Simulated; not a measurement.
# Mn4Ge4Er4, r2SCAN +U: a self-consistent calculation at fixed positions

Program: an electronic-structure code (development build), plane waves with its own PAW datasets. The cell matches entry 1533946 of the Crystallography Open Database, at 1.046 times its volume per atom.

## Input

Lengths are in Å, energies in eV and positions fractional. Keys for the starting density, mixing and convergence are left out.

```yaml
crystal:
  lattice:
    - [7.083748, 0.0, 0.0]
    - [0.0, 4.140222, 0.0]
    - [0.0, 0.0, 8.212438]
  atoms:
    - { symbol: Mn, position: [0.1377, 0.25, 0.0574] }
    - { symbol: Mn, position: [0.3623, 0.75, 0.5574] }
    - { symbol: Mn, position: [0.6377, 0.25, 0.4426] }
    - { symbol: Mn, position: [0.8623, 0.75, 0.9426] }
    - { symbol: Ge, position: [0.269, 0.25, 0.3756] }
    - { symbol: Ge, position: [0.231, 0.75, 0.8756] }
    - { symbol: Ge, position: [0.769, 0.25, 0.1244] }
    - { symbol: Ge, position: [0.731, 0.75, 0.6244] }
    - { symbol: Er, position: [0.0276, 0.25, 0.678] }
    - { symbol: Er, position: [0.4724, 0.75, 0.178] }
    - { symbol: Er, position: [0.5276, 0.25, 0.822] }
    - { symbol: Er, position: [0.9724, 0.75, 0.322] }
kpoints:
  mp_grid: { grid: [3, 4, 3], shift: [0.5, 0.0, 0.5] }
magnetization:
  spin_polarized: false
scf:
  occupations: { method: fermi_dirac, width: 0.0686 }
hamiltonian:
  pseudopotentials: { kind: paw }
  xc: r2scan
  hubbard:
    projectors: all-electron-ortho-atomic
    sites: [{ species: Mn, l: d, u: 5.27, j: 0.9 }]
basis:
  ecutwfc: 500
```

## Result

- Free energy: -81200.7230 eV per cell, -6766.7269 eV per atom (its zero depends on the PAW datasets)
- Energy extrapolated to zero smearing: -81200.2260 eV per cell
- Valence electrons: 204
- k-points at the start of the run: 19 (the crystal's symmetry wasn't imposed)
- Spin: not polarised

Electrons near each atom are the smooth valence density's integral over a sphere (radii in Å: Mn 1.40, Ge 1.40, Er 1.40). The spheres may overlap, only waves up to 11 Å⁻¹ are summed, and the values aren't ionic charges.

| Atom | Electrons |
|---|---|
| Mn 1 | 14.27 |
| Mn 2 | 14.27 |
| Mn 3 | 14.27 |
| Mn 4 | 14.27 |
| Ge 5 | 13.15 |
| Ge 6 | 13.15 |
| Ge 7 | 13.15 |
| Ge 8 | 13.15 |
| Er 9 | 19.97 |
| Er 10 | 19.97 |
| Er 11 | 19.97 |
| Er 12 | 19.97 |

Eigenvalues of the Hubbard occupation matrices (for one spin):

- Mn 1 3d: 0.06 0.09 0.88 0.92 0.93
- Mn 2 3d: 0.06 0.09 0.88 0.92 0.93
- Mn 3 3d: 0.06 0.09 0.88 0.92 0.93
- Mn 4 3d: 0.06 0.09 0.88 0.92 0.93

Long-wave Fourier components of the smooth valence density, as its integral over the cell times exp(-iG·r), in electrons:

| h k l | d, Å | Re | Im |
|---|---|---|---|
| 1 0 1 | 5.364 | 3.69 | 0.00 |
| 1 0 -1 | 5.364 | 3.69 | 0.00 |
| 0 0 2 | 4.106 | -5.60 | 0.00 |
| 0 1 1 | 3.697 | 11.6 | 0.00 |
| 0 1 -1 | 3.697 | -11.6 | 0.00 |
| 1 0 2 | 3.553 | 10.6 | 0.00 |
| 1 0 -2 | 3.553 | -10.6 | 0.00 |
| 2 0 0 | 3.542 | 11.5 | 0.00 |
| 1 1 1 | 3.277 | 2.22 | 0.00 |
| 1 1 -1 | 3.277 | 2.22 | 0.00 |
| 1 -1 1 | 3.277 | -2.22 | 0.00 |
| 1 -1 -1 | 3.277 | -2.22 | 0.00 |
| 2 0 1 | 3.252 | 10.3 | 0.00 |
| 2 0 -1 | 3.252 | -10.3 | 0.00 |

This state isn't known to be the ground state.
